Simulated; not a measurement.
# HgCe, PBE with spin-orbit coupling: a self-consistent calculation at fixed positions

Program: an electronic-structure code (development build), plane waves with its own PAW datasets. The cell is a known structure type with other elements put in, then strained and with its atoms displaced. It was generated, and needn't be a real material.

## Input

Lengths are in Å, energies in eV and positions fractional. Keys for the starting density, mixing and convergence are left out.

```yaml
crystal:
  lattice:
    - [3.994487, -0.012639, -0.000204]
    - [-0.012639, 4.054422, 0.026752]
    - [-0.000204, 0.026752, 3.877479]
  atoms:
    - { symbol: Hg, position: [0.538038, 0.546195, 0.460753] }
    - { symbol: Ce, position: [0.961775, 0.989729, 0.031445], spin: 1, spin_axis: [-5.0e-05, 0.0069, 0.99998] }
kpoints:
  mp_grid: { grid: [5, 5, 5], shift: [0.5, 0.0, 0.5] }
magnetization:
  noncollinear: true
  spin_orbit: true
scf:
  occupations: { method: fermi_dirac }
hamiltonian:
  pseudopotentials: { kind: paw_fr }
  xc: pbe
basis:
  ecutwfc: 420
```

## Result

- Free energy: -20436.1647 eV per cell, -10218.0824 eV per atom (its zero depends on the PAW datasets)
- Energy extrapolated to zero smearing: -20436.0373 eV per cell
- Valence electrons: 32
- k-points at the start of the run: 125
- Spin: spinor wavefunctions
- Total spin moment of the cell: about (0.0, 0.0, 1.2) μB

Electrons near each atom are the smooth valence density's integral over a sphere (radii in Å: Hg 1.40, Ce 1.40). The spheres may overlap, only waves up to 11 Å⁻¹ are summed, and the values aren't ionic charges. The spin moments are the program's own, under a smooth weight round each atom that overlaps its neighbours', so an atom can show some of a neighbour's spin and they needn't add up to the total.

| Atom | Electrons | Spin moment (x, y, z), μB |
|---|---|---|
| Hg 1 | 18.63 | 0.00, 0.00, 0.02 |
| Ce 2 | 9.27 | 0.00, -0.02, 0.85 |

Long-wave Fourier components of the smooth valence density, as its integral over the cell times exp(-iG·r), in electrons:

| h k l | d, Å | Re | Im |
|---|---|---|---|
| 0 1 0 | 4.054 | -7.88 | 4.85 |
| 1 0 0 | 3.994 | -8.26 | 5.22 |
| 0 0 1 | 3.877 | -8.16 | -4.95 |
| 1 -1 0 | 2.854 | 16.0 | 1.34 |
| 1 1 0 | 2.837 | 14.2 | -4.75 |
| 0 1 1 | 2.821 | 15.8 | -1.06 |
| 0 1 -1 | 2.783 | 13.8 | -4.93 |
| 1 0 -1 | 2.782 | 13.9 | -3.76 |
| 1 0 1 | 2.782 | 15.6 | 0.26 |
| 1 -1 -1 | 2.309 | -6.72 | 2.82 |
| 1 1 1 | 2.300 | -6.34 | 2.90 |
| 1 -1 1 | 2.288 | -6.26 | -2.80 |
| 1 1 -1 | 2.279 | -4.29 | 7.74 |
| 0 2 0 | 2.027 | 8.25 | -4.09 |

This state isn't known to be the ground state. An open f shell has many self-consistent states, and a run often ends in a higher one.
